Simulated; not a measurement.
# Se2Sc2, a composed functional: a self-consistent calculation at fixed positions

Program: an electronic-structure code (development build), plane waves with its own PAW datasets. The cell is disordered. It was generated, and needn't be a real material.

## Input

Lengths are in Å, energies in eV and positions fractional. Keys for the starting density, mixing and convergence are left out.

```yaml
crystal:
  lattice:
    - [5.295769, 0.442382, -0.228804]
    - [0.271969, 3.886932, -0.057285]
    - [0.145679, -0.425964, 4.493766]
  atoms:
    - { symbol: Se, position: [0.823618, 0.347449, 0.297612] }
    - { symbol: Se, position: [0.477515, 0.39444, 0.81705] }
    - { symbol: Sc, position: [0.876328, 0.809397, 0.817135] }
    - { symbol: Sc, position: [0.289482, 0.848541, 0.329577] }
kpoints:
  mp_grid: { grid: [4, 5, 4], shift: [0.0, 0.5, 0.0] }
magnetization:
  spin_polarized: false
scf:
  occupations: { method: cold, width: 0.0166 }
hamiltonian:
  pseudopotentials: { kind: paw }
  xc:
    exchange: { pbe: { weight: 1.0, kappa: 0.862, mu: 0.2601 } }
    correlation: { pbe: 1.0 }
basis:
  ecutwfc: 420
```

## Result

- Free energy: -15279.6945 eV per cell, -3819.9236 eV per atom (its zero depends on the PAW datasets)
- Energy extrapolated to zero smearing: -15279.6946 eV per cell
- Valence electrons: 54
- k-points at the start of the run: 42
- Spin: not polarised

Electrons near each atom are the smooth valence density's integral over a sphere (radii in Å: Se 1.40, Sc 1.40). The spheres may overlap, only waves up to 11 Å⁻¹ are summed, and the values aren't ionic charges.

| Atom | Electrons |
|---|---|
| Se 1 | 15.05 |
| Se 2 | 15.05 |
| Sc 3 | 9.45 |
| Sc 4 | 9.38 |

Long-wave Fourier components of the smooth valence density, as the integral over the cell of the density times exp(-iG·r), in electrons:

| h k l | d, Å | Re | Im |
|---|---|---|---|
| 1 0 0 | 5.256 | -3.41 | 8.13 |
| 0 0 1 | 4.491 | 0.95 | -0.25 |
| 0 1 0 | 3.830 | -9.94 | -4.71 |
| 1 0 -1 | 3.418 | -4.72 | 11.2 |
| 1 0 1 | 3.410 | -2.25 | -8.28 |
| 1 1 0 | 3.347 | 15.4 | -0.74 |
| 0 1 -1 | 3.078 | 0.81 | 2.85 |
| 1 -1 0 | 2.893 | -1.36 | -11.6 |
| 1 1 -1 | 2.812 | 23.3 | 14.0 |
| 0 1 1 | 2.774 | -5.40 | -2.96 |
| 2 0 0 | 2.628 | -1.24 | 18.9 |
| 1 1 1 | 2.571 | -24.0 | 6.07 |
| 1 -1 1 | 2.523 | 13.9 | 24.1 |
| 1 -1 -1 | 2.350 | 6.84 | -25.3 |

This state isn't known to be the ground state.
